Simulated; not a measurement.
# K2MnSe2O6, r2SCAN +U: a self-consistent calculation at fixed positions

Program: an electronic-structure code (development build), plane waves with its own PAW datasets. The cell is a slab in vacuum. It was generated, and needn't be a real material.

## Input

Lengths are in Å, energies in eV and positions fractional. Keys for the starting density, mixing and convergence are left out.

```yaml
crystal:
  lattice:
    - [5.649531, 0.0, 0.0]
    - [-0.188006, 7.096698, 0.0]
    - [0.0, 0.0, 20.35391124]
  atoms:
    - { symbol: K, position: [0.913773, 0.432505, 0.50519253] }
    - { symbol: K, position: [0.436372, 0.172548, 0.54752619] }
    - { symbol: Mn, position: [0.92785, 0.941085, 0.42032609] }
    - { symbol: Se, position: [0.41972, 0.74287, 0.48180954] }
    - { symbol: Se, position: [0.901562, 0.830857, 0.58238985] }
    - { symbol: O, position: [0.208473, 0.722021, 0.42233376] }
    - { symbol: O, position: [0.414725, 0.559691, 0.52379648] }
    - { symbol: O, position: [0.640377, 0.692272, 0.423256] }
    - { symbol: O, position: [0.672115, 0.202505, 0.41856284] }
    - { symbol: O, position: [0.19457, 0.207373, 0.41761015] }
    - { symbol: O, position: [0.922892, 0.015512, 0.52617898] }
kpoints:
  mp_grid: { grid: [3, 3, 1], shift: [0.0, 0.0, 0.0] }
magnetization:
  spin_polarized: true
scf:
  occupations: { method: fermi_dirac }
hamiltonian:
  pseudopotentials: { kind: paw }
  xc: r2scan
  hubbard: { projectors: atomic, sites: [{ species: Mn, l: d, u_eff: 6.17 }] }
efield:
  axis: 3
  dipole_correction: true
basis:
  ecutwfc: 500
```

## Result

- Free energy: -21346.2872 eV per cell, -1940.5716 eV per atom (its zero depends on the PAW datasets)
- Energy extrapolated to zero smearing: -21346.2396 eV per cell
- Valence electrons: 101
- k-points at the start of the run: 5
- Spin: collinear
- Total spin moment of the cell: about -1.0 μB

Electrons near each atom are the smooth valence density's integral over a sphere (radii in Å: K 1.40, Mn 1.40, Se 1.40, O 0.95). The spheres may overlap, only waves up to 11 Å⁻¹ are summed, and the values aren't ionic charges. The spin moments are the program's own, from other spheres that don't overlap.

| Atom | Electrons | Spin moment, μB |
|---|---|---|
| K 1 | 7.83 | 0.00 |
| K 2 | 7.81 | 0.00 |
| Mn 3 | 13.57 | -4.34 |
| Se 4 | 17.25 | 0.00 |
| Se 5 | 15.30 | 0.14 |
| O 6 | 5.73 | 0.07 |
| O 7 | 5.93 | 0.02 |
| O 8 | 5.64 | 0.12 |
| O 9 | 5.25 | 1.27 |
| O 10 | 5.24 | 1.28 |
| O 11 | 5.67 | 0.26 |

Eigenvalues of the Hubbard occupation matrices (spin up; spin down):

- Mn 3 3d: 0.02 0.02 0.03 0.07 0.10; 0.97 0.99 1.00 1.00 1.00

Long-wave Fourier components of the smooth valence density, as its integral over the cell times exp(-iG·r), in electrons:

| h k l | d, Å | Re | Im |
|---|---|---|---|
| 0 0 1 | 20.354 | -92.5 | -7.94 |
| 0 0 2 | 10.177 | 69.6 | 13.4 |
| 0 1 0 | 7.097 | 16.1 | 24.0 |
| 0 0 3 | 6.785 | -39.2 | -14.7 |
| 0 1 1 | 6.701 | -14.1 | -23.3 |
| 0 1 -1 | 6.701 | -12.4 | -20.4 |
| 0 1 2 | 5.821 | 6.31 | 18.6 |
| 0 1 -2 | 5.821 | 5.19 | 13.7 |
| 1 0 0 | 5.647 | 7.67 | 6.39 |
| 1 0 1 | 5.442 | -7.57 | -3.68 |
| 1 0 -1 | 5.442 | -3.29 | -6.20 |
| 0 0 4 | 5.088 | 9.65 | 11.4 |
| 1 0 2 | 4.938 | 3.11 | -0.96 |
| 1 0 -2 | 4.938 | -4.07 | 3.17 |

This state isn't known to be the ground state.
